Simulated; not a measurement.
# W4Sn2Cd10, PBE: a self-consistent calculation at fixed positions

Program: an electronic-structure code (development build), plane waves with its own PAW datasets. The cell is a known structure type with other elements put in, at an estimated volume. It was generated, and needn't be a real material.

## Input

Lengths are in Å, energies in eV and positions fractional. Keys for the starting density, mixing and convergence are left out.

```yaml
crystal:
  lattice:
    - [4.601894, 0.0, 0.0]
    - [2.300947, -8.515704, 0.0]
    - [0.0, 0.0, -9.330773]
  atoms:
    - { symbol: W, position: [0.79501, 0.40998, 0.75] }
    - { symbol: W, position: [0.20499, 0.59002, 0.25] }
    - { symbol: W, position: [0.0, 0.0, 0.0] }
    - { symbol: W, position: [0.0, 0.0, 0.5] }
    - { symbol: Sn, position: [0.44456, 0.11088, 0.75] }
    - { symbol: Sn, position: [0.55544, 0.88912, 0.25] }
    - { symbol: Cd, position: [0.18568, 0.62864, 0.89143] }
    - { symbol: Cd, position: [0.81432, 0.37136, 0.39143] }
    - { symbol: Cd, position: [0.81432, 0.37136, 0.10857] }
    - { symbol: Cd, position: [0.18568, 0.62864, 0.60857] }
    - { symbol: Cd, position: [0.34375, 0.3125, 0.98334] }
    - { symbol: Cd, position: [0.65625, 0.6875, 0.48334] }
    - { symbol: Cd, position: [0.65625, 0.6875, 0.01666] }
    - { symbol: Cd, position: [0.34375, 0.3125, 0.51666] }
    - { symbol: Cd, position: [0.6043, 0.7914, 0.75] }
    - { symbol: Cd, position: [0.3957, 0.2086, 0.25] }
kpoints:
  mp_grid: { grid: [4, 2, 2], shift: [0.0, 0.5, 0.0] }
magnetization:
  spin_polarized: false
scf:
  occupations: { method: fermi_dirac }
  lower_state_search: "off"
hamiltonian:
  pseudopotentials: { kind: paw }
  xc: pbe
basis:
  ecutwfc: 420
```

## Result

- Free energy: -136111.8943 eV per cell, -8506.9934 eV per atom (its zero depends on the PAW datasets)
- Energy extrapolated to zero smearing: -136111.6102 eV per cell
- Valence electrons: 284
- k-points at the start of the run: 8
- Spin: not polarised

Electrons near each atom are the smooth valence density's integral over a sphere (radii in Å: W 1.40, Sn 1.40, Cd 1.40). The spheres may overlap, only waves up to 11 Å⁻¹ are summed, and the values aren't ionic charges.

| Atom | Electrons |
|---|---|
| W 1 | 11.89 |
| W 2 | 11.89 |
| W 3 | 11.79 |
| W 4 | 11.79 |
| Sn 5 | 12.19 |
| Sn 6 | 12.19 |
| Cd 7 | 18.93 |
| Cd 8 | 18.93 |
| Cd 9 | 18.93 |
| Cd 10 | 18.93 |
| Cd 11 | 18.93 |
| Cd 12 | 18.93 |
| Cd 13 | 18.93 |
| Cd 14 | 18.93 |
| Cd 15 | 18.86 |
| Cd 16 | 18.86 |

Long-wave Fourier components of the smooth valence density, as its integral over the cell times exp(-iG·r), in electrons:

| h k l | d, Å | Re | Im |
|---|---|---|---|
| 0 1 0 | 8.516 | -47.6 | 0.00 |
| 0 1 1 | 6.290 | -32.5 | 0.00 |
| 0 1 -1 | 6.290 | 32.5 | 0.00 |
| 0 0 2 | 4.665 | 23.9 | 0.00 |
| 1 0 0 | 4.443 | -30.6 | 0.00 |
| 1 1 0 | 4.443 | -30.6 | 0.00 |
| 0 2 0 | 4.258 | -44.7 | 0.00 |
| 0 1 2 | 4.092 | -21.1 | 0.00 |
| 0 1 -2 | 4.092 | -21.1 | 0.00 |
| 1 0 1 | 4.011 | 11.4 | 0.00 |
| 1 0 -1 | 4.011 | -11.4 | 0.00 |
| 1 1 1 | 4.011 | -11.4 | 0.00 |
| 1 1 -1 | 4.011 | 11.4 | 0.00 |
| 0 2 1 | 3.874 | 21.6 | 0.00 |

This state isn't known to be the ground state.
